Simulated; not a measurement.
# RuPu, PBE: a self-consistent calculation at fixed positions

Program: an electronic-structure code (development build), plane waves with its own PAW datasets. The cell matches entry 1522325 of the Crystallography Open Database, at 1.041 times its volume per atom.

## Input

Lengths are in Å, energies in eV and positions fractional. Keys for the starting density, mixing and convergence are left out.

```yaml
crystal:
  lattice:
    - [3.408931, 0.0, 0.0]
    - [0.0, 3.408931, 0.0]
    - [0.0, 0.0, 3.408931]
  atoms:
    - { symbol: Ru, position: [0.5, 0.5, 0.5] }
    - { symbol: Pu, position: [0.0, 0.0, 0.0] }
kpoints:
  mp_grid: { grid: [5, 5, 5], shift: [0.5, 0.5, 0.5] }
magnetization:
  spin_polarized: false
scf:
  occupations: { method: fermi_dirac }
  lower_state_search: "off"
hamiltonian:
  pseudopotentials: { kind: paw }
  xc: pbe
basis:
  ecutwfc: 420
```

## Result

- Free energy: -20949.2967 eV per cell, -10474.6483 eV per atom (its zero depends on the PAW datasets)
- Energy extrapolated to zero smearing: -20949.1147 eV per cell
- Valence electrons: 32
- k-points at the start of the run: 10
- Spin: not polarised

Electrons near each atom are the smooth valence density's integral over a sphere (radii in Å: Ru 1.40, Pu 1.40). The spheres may overlap, only waves up to 11 Å⁻¹ are summed, and the values aren't ionic charges.

| Atom | Electrons |
|---|---|
| Ru 1 | 15.14 |
| Pu 2 | 13.40 |

Long-wave Fourier components of the smooth valence density, as the integral over the cell of the density times exp(-iG·r), in electrons:

| h k l | d, Å | Re | Im |
|---|---|---|---|
| 0 0 1 | 3.409 | -2.13 | 0.00 |
| 0 1 0 | 3.409 | -2.13 | 0.00 |
| 1 0 0 | 3.409 | -2.13 | 0.00 |
| 0 1 1 | 2.410 | 12.7 | 0.00 |
| 0 1 -1 | 2.410 | 12.7 | 0.00 |
| 1 0 1 | 2.410 | 12.7 | 0.00 |
| 1 0 -1 | 2.410 | 12.7 | 0.00 |
| 1 1 0 | 2.410 | 12.7 | 0.00 |
| 1 -1 0 | 2.410 | 12.7 | 0.00 |
| 1 1 1 | 1.968 | -2.32 | 0.00 |
| 1 1 -1 | 1.968 | -2.32 | 0.00 |
| 1 -1 1 | 1.968 | -2.32 | 0.00 |
| 1 -1 -1 | 1.968 | -2.32 | 0.00 |
| 0 0 2 | 1.704 | 6.23 | 0.00 |

This state isn't known to be the ground state.
